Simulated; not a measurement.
# Fe2O8Na4, PBE: a self-consistent calculation at fixed positions

Program: an electronic-structure code (development build), plane waves with its own PAW datasets. The cell is a known structure type with other elements put in, then strained and with its atoms displaced. It was generated, and needn't be a real material.

## Input

Lengths are in Å, energies in eV and positions fractional. Keys for the starting density, mixing and convergence are left out.

```yaml
crystal:
  lattice:
    - [6.134297, 0.09511, 0.042957]
    - [-2.984781, 5.316423, -0.005653]
    - [0.052618, 0.022384, 7.691757]
  atoms:
    - { symbol: Fe, position: [0.32933, 0.651629, 0.680987] }
    - { symbol: Fe, position: [0.693071, 0.350323, 0.165136] }
    - { symbol: O, position: [0.176676, 0.369263, 0.768018] }
    - { symbol: O, position: [0.831262, 0.198461, 0.252033] }
    - { symbol: O, position: [0.651185, 0.83491, 0.756118] }
    - { symbol: O, position: [0.827331, 0.619922, 0.239971] }
    - { symbol: O, position: [0.205241, 0.816377, 0.733474] }
    - { symbol: O, position: [0.349921, 0.201744, 0.262559] }
    - { symbol: O, position: [0.342463, 0.665843, 0.446457] }
    - { symbol: O, position: [0.684574, 0.323609, 0.962446] }
    - { symbol: Na, position: [0.315041, 0.662599, 0.072937] }
    - { symbol: Na, position: [0.657426, 0.323906, 0.570685] }
    - { symbol: Na, position: [0.010939, 0.988712, 0.994166] }
    - { symbol: Na, position: [0.99323, 0.989487, 0.500438] }
kpoints:
  mp_grid: { grid: [4, 4, 3], shift: [0.5, 0.0, 0.5] }
magnetization:
  spin_polarized: false
scf:
  occupations: { method: fermi_dirac }
  lower_state_search: "off"
hamiltonian:
  pseudopotentials: { kind: paw }
  xc: pbe
basis:
  ecutwfc: 420
```

## Result

- Free energy: -19440.5616 eV per cell, -1388.6115 eV per atom (its zero depends on the PAW datasets)
- Energy extrapolated to zero smearing: -19440.3253 eV per cell
- Valence electrons: 116
- k-points at the start of the run: 24
- Spin: not polarised

Electrons near each atom are the smooth valence density's integral over a sphere (radii in Å: Fe 1.40, O 0.95, Na 1.40). The spheres may overlap, only waves up to 11 Å⁻¹ are summed, and the values aren't ionic charges.

| Atom | Electrons |
|---|---|
| Fe 1 | 18.16 |
| Fe 2 | 18.80 |
| O 3 | 5.61 |
| O 4 | 5.59 |
| O 5 | 5.48 |
| O 6 | 5.72 |
| O 7 | 5.71 |
| O 8 | 5.41 |
| O 9 | 5.44 |
| O 10 | 5.68 |
| Na 11 | 8.07 |
| Na 12 | 8.06 |
| Na 13 | 8.11 |
| Na 14 | 8.11 |

Long-wave Fourier components of the smooth valence density, as its integral over the cell times exp(-iG·r), in electrons:

| h k l | d, Å | Re | Im |
|---|---|---|---|
| 0 0 1 | 7.691 | 1.46 | 0.25 |
| 1 0 0 | 5.395 | -5.83 | -0.20 |
| 0 1 0 | 5.362 | -12.7 | -0.33 |
| 1 -1 0 | 5.254 | -11.5 | 1.10 |
| 1 0 1 | 4.448 | 25.7 | 5.63 |
| 0 1 1 | 4.410 | -24.7 | -4.73 |
| 0 1 -1 | 4.387 | 20.8 | -9.74 |
| 1 0 -1 | 4.386 | -20.7 | 10.9 |
| 1 -1 1 | 4.357 | -26.2 | -6.96 |
| 1 -1 -1 | 4.320 | 21.7 | -8.02 |
| 0 0 2 | 3.846 | -12.7 | -24.8 |
| 1 0 2 | 3.154 | 11.5 | 11.9 |
| 0 1 2 | 3.133 | 13.5 | 13.1 |
| 1 1 0 | 3.130 | 49.5 | -0.26 |

This state isn't known to be the ground state.
